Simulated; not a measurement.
# Si16La8, revPBE: a self-consistent calculation at fixed positions

Program: an electronic-structure code (development build), plane waves with its own PAW datasets. The cell is strained, with displaced atoms. It was generated, and needn't be a real material.

## Input

Lengths are in Å, energies in eV and positions fractional. Keys for the starting density, mixing and convergence are left out.

```yaml
crystal:
  lattice:
    - [2.05509, 2.178062, 7.039396]
    - [8.476314, -0.051704, -0.063592]
    - [4.186453, 8.77968, -0.044742]
  atoms:
    - { symbol: Si, position: [0.829183, 0.14603, 0.291794] }
    - { symbol: Si, position: [0.823724, 0.642114, 0.300437] }
    - { symbol: Si, position: [0.833981, 0.401878, 0.791625] }
    - { symbol: Si, position: [0.837942, 0.894244, 0.789538] }
    - { symbol: Si, position: [0.325669, 0.208062, 0.917483] }
    - { symbol: Si, position: [0.326893, 0.716849, 0.929974] }
    - { symbol: Si, position: [0.328906, 0.459212, 0.420253] }
    - { symbol: Si, position: [0.33779, 0.955472, 0.422907] }
    - { symbol: Si, position: [0.665637, 0.412477, 0.331952] }
    - { symbol: Si, position: [0.665884, 0.914731, 0.333937] }
    - { symbol: Si, position: [0.674807, 0.161882, 0.828917] }
    - { symbol: Si, position: [0.678387, 0.670111, 0.83078] }
    - { symbol: Si, position: [0.166609, 0.105391, 0.213112] }
    - { symbol: Si, position: [0.169075, 0.606055, 0.210911] }
    - { symbol: Si, position: [0.167916, 0.35625, 0.702757] }
    - { symbol: Si, position: [0.16541, 0.859107, 0.709566] }
    - { symbol: La, position: [0.990135, 0.996215, 0.000179] }
    - { symbol: La, position: [0.008174, 0.509355, 0.994762] }
    - { symbol: La, position: [0.999531, 0.243601, 0.505216] }
    - { symbol: La, position: [0.000935, 0.739322, 0.494066] }
    - { symbol: La, position: [0.500707, 0.048752, 0.629205] }
    - { symbol: La, position: [0.493214, 0.559727, 0.632978] }
    - { symbol: La, position: [0.500642, 0.310735, 0.129394] }
    - { symbol: La, position: [0.487484, 0.817503, 0.125467] }
kpoints:
  mp_grid: { grid: [3, 3, 2], shift: [0.0, 0.5, 0.5] }
magnetization:
  spin_polarized: false
scf:
  occupations: { method: methfessel_paxton, width: 0.0196 }
  lower_state_search: "off"
hamiltonian:
  pseudopotentials: { kind: paw }
  xc: revpbe
basis:
  ecutwfc: 420
```

## Result

- Free energy: -60279.2882 eV per cell, -2511.6370 eV per atom (its zero depends on the PAW datasets)
- Energy extrapolated to zero smearing: -60279.2880 eV per cell
- Valence electrons: 152
- k-points at the start of the run: 9
- Spin: not polarised

Electrons near each atom are the smooth valence density's integral over a sphere (radii in Å: Si 1.40, La 1.40). The spheres may overlap, only waves up to 11 Å⁻¹ are summed, and the values aren't ionic charges.

| Atom | Electrons |
|---|---|
| Si 1 | 3.49 |
| Si 2 | 3.46 |
| Si 3 | 3.48 |
| Si 4 | 3.58 |
| Si 5 | 3.37 |
| Si 6 | 3.43 |
| Si 7 | 3.47 |
| Si 8 | 3.46 |
| Si 9 | 3.48 |
| Si 10 | 3.54 |
| Si 11 | 3.44 |
| Si 12 | 3.49 |
| Si 13 | 3.40 |
| Si 14 | 3.47 |
| Si 15 | 3.47 |
| Si 16 | 3.47 |
| La 17 | 8.25 |
| La 18 | 8.24 |
| La 19 | 8.25 |
| La 20 | 8.26 |
| La 21 | 8.25 |
| La 22 | 8.24 |
| La 23 | 8.24 |
| La 24 | 8.25 |

Long-wave Fourier components of the smooth valence density, as its integral over the cell times exp(-iG·r), in electrons:

| h k l | d, Å | Re | Im |
|---|---|---|---|
| 0 0 1 | 8.413 | -0.22 | 0.55 |
| 0 1 0 | 7.615 | 0.57 | 1.43 |
| 0 1 1 | 7.084 | 0.32 | 0.52 |
| 1 0 0 | 7.058 | 0.40 | -0.89 |
| 1 0 1 | 6.420 | -0.39 | 0.44 |
| 1 1 1 | 6.264 | 1.50 | 0.38 |
| 1 1 0 | 5.526 | -0.14 | 1.09 |
| 1 -1 0 | 4.886 | -1.48 | 0.61 |
| 0 1 -1 | 4.833 | 0.56 | 0.62 |
| 1 0 -1 | 4.760 | 0.32 | -0.87 |
| 1 1 2 | 4.638 | -1.68 | -0.28 |
| 0 1 2 | 4.434 | -0.71 | 0.27 |
| 1 -1 -1 | 4.283 | 0.80 | -0.93 |
| 0 0 2 | 4.207 | 9.55 | -10.3 |

This state isn't known to be the ground state.
